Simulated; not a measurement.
# Ge2Mn6C2, a composed functional: a self-consistent calculation at fixed positions

Program: an electronic-structure code (development build), plane waves with its own PAW datasets. The cell is strained, with displaced atoms. It was generated, and needn't be a real material.

## Input

Lengths are in Å, energies in eV and positions fractional. Keys for the starting density, mixing and convergence are left out.

```yaml
crystal:
  lattice:
    - [-0.000748, 5.342252, 0.000201]
    - [5.341677, -0.000748, 0.00016]
    - [2.670344, 2.670602, -4.005502]
  atoms:
    - { symbol: Ge, position: [0.79519, 0.23739, 0.501505] }
    - { symbol: Ge, position: [0.289067, 0.771326, 0.492892] }
    - { symbol: Mn, position: [0.713706, 0.210081, 0.982282] }
    - { symbol: Mn, position: [0.220165, 0.29887, 0.954186] }
    - { symbol: Mn, position: [0.293221, 0.813661, 0.983842] }
    - { symbol: Mn, position: [0.771595, 0.689341, 0.020762] }
    - { symbol: C, position: [0.997669, 0.029817, 0.987373] }
    - { symbol: C, position: [0.494281, 0.485414, 0.001954] }
    - { symbol: Mn, position: [0.27702, 0.247374, 0.494214] }
    - { symbol: Mn, position: [0.769532, 0.752775, 0.503417] }
kpoints:
  mp_grid: { grid: [4, 4, 5], shift: [0.5, 0.5, 0.0] }
magnetization:
  spin_polarized: false
scf:
  occupations: { method: fermi_dirac, width: 0.109 }
  lower_state_search: "off"
hamiltonian:
  pseudopotentials: { kind: paw }
  xc: { exchange: { b88: 0.68, pbe: 0.32 }, correlation: pbe }
basis:
  ecutwfc: 420
```

## Result

- Free energy: -32526.5994 eV per cell, -3252.6599 eV per atom (its zero depends on the PAW datasets)
- Energy extrapolated to zero smearing: -32526.2787 eV per cell
- Valence electrons: 126
- k-points at the start of the run: 40
- Spin: not polarised

Electrons near each atom are the smooth valence density's integral over a sphere (radii in Å: Ge 1.40, Mn 1.40, C 1.06). The spheres may overlap, only waves up to 11 Å⁻¹ are summed, and the values aren't ionic charges.

| Atom | Electrons |
|---|---|
| Ge 1 | 13.18 |
| Ge 2 | 13.20 |
| Mn 3 | 15.52 |
| Mn 4 | 15.51 |
| Mn 5 | 15.01 |
| Mn 6 | 15.02 |
| C 7 | 4.40 |
| C 8 | 4.20 |
| Mn 9 | 15.13 |
| Mn 10 | 14.97 |

Long-wave Fourier components of the smooth valence density, as its integral over the cell times exp(-iG·r), in electrons:

| h k l | d, Å | Re | Im |
|---|---|---|---|
| 1 0 0 | 4.445 | -2.34 | 0.15 |
| 1 0 1 | 4.444 | 1.58 | 0.92 |
| 0 1 0 | 4.444 | 2.38 | -1.88 |
| 0 1 1 | 4.444 | 1.81 | -0.74 |
| 0 0 1 | 4.006 | 7.09 | 4.09 |
| 1 -1 0 | 3.778 | 5.13 | 0.57 |
| 1 1 1 | 3.777 | 4.52 | -0.51 |
| 1 -1 -1 | 2.748 | 1.66 | -2.08 |
| 1 -1 1 | 2.748 | -2.24 | -2.89 |
| 1 1 0 | 2.748 | -0.67 | -5.34 |
| 1 1 2 | 2.748 | 0.11 | -4.20 |
| 2 0 1 | 2.671 | 4.92 | -17.2 |
| 0 2 1 | 2.671 | 8.72 | -2.78 |
| 1 0 -1 | 2.389 | -4.02 | 0.21 |

This state isn't known to be the ground state.
